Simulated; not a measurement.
# Ni4P4, r2SCAN: a self-consistent calculation at fixed positions

Program: an electronic-structure code (development build), plane waves with its own PAW datasets. The cell is a known structure type with other elements put in, then strained and with its atoms displaced. It was generated, and needn't be a real material.

## Input

Lengths are in Å, energies in eV and positions fractional. Keys for the starting density, mixing and convergence are left out.

```yaml
crystal:
  lattice:
    - [5.309015, 0.052287, -0.014677]
    - [0.058318, 5.714198, 0.039074]
    - [-0.008759, 0.020906, 3.083957]
  atoms:
    - { symbol: Ni, position: [0.037141, 0.156736, 0.292471] }
    - { symbol: Ni, position: [0.037619, 0.82059, 0.783766] }
    - { symbol: Ni, position: [0.566712, 0.714572, 0.742287] }
    - { symbol: Ni, position: [0.536762, 0.285276, 0.245288] }
    - { symbol: P, position: [0.234643, 0.5808, 0.314237] }
    - { symbol: P, position: [0.832711, 0.4452, 0.867312] }
    - { symbol: P, position: [0.331686, 0.058246, 0.822992] }
    - { symbol: P, position: [0.724057, 0.915632, 0.348213] }
kpoints:
  mp_grid: { grid: [4, 3, 6], shift: [0.0, 0.0, 0.5] }
magnetization:
  spin_polarized: true
  magnetic_field: 4.74
scf:
  occupations: { method: fermi_dirac }
hamiltonian:
  pseudopotentials: { kind: paw }
  xc: r2scan
basis:
  ecutwfc: 500
```

## Result

- Free energy: -26418.4466 eV per cell, -3302.3058 eV per atom (its zero depends on the PAW datasets)
- Energy extrapolated to zero smearing: -26418.3727 eV per cell
- Valence electrons: 92
- k-points at the start of the run: 36
- Spin: collinear, with every site's spin moment under 0.01 μB

Electrons near each atom are the smooth valence density's integral over a sphere (radii in Å: Ni 1.38, P 1.39). The spheres may overlap, only waves up to 11 Å⁻¹ are summed, and the values aren't ionic charges.

| Atom | Electrons |
|---|---|
| Ni 1 | 18.27 |
| Ni 2 | 18.59 |
| Ni 3 | 18.80 |
| Ni 4 | 18.27 |
| P 5 | 4.73 |
| P 6 | 4.97 |
| P 7 | 5.27 |
| P 8 | 5.76 |

Long-wave Fourier components of the smooth valence density, as its integral over the cell times exp(-iG·r), in electrons:

| h k l | d, Å | Re | Im |
|---|---|---|---|
| 0 1 0 | 5.713 | 8.90 | 2.25 |
| 1 0 0 | 5.308 | 0.75 | 2.74 |
| 1 1 0 | 3.928 | 15.2 | -3.49 |
| 1 -1 0 | 3.850 | 20.0 | -7.15 |
| 0 0 1 | 3.084 | -0.75 | 0.01 |
| 0 2 0 | 2.857 | -33.7 | -1.96 |
| 0 1 1 | 2.729 | -46.5 | 1.82 |
| 0 1 -1 | 2.698 | 43.8 | 4.17 |
| 1 0 -1 | 2.673 | 1.92 | -0.92 |
| 1 0 1 | 2.660 | -2.42 | 0.89 |
| 2 0 0 | 2.654 | 39.0 | -25.4 |
| 1 2 0 | 2.537 | 6.36 | -5.88 |
| 1 -2 0 | 2.494 | 11.2 | -2.56 |
| 1 1 1 | 2.432 | 5.84 | -0.69 |

This state isn't known to be the ground state.
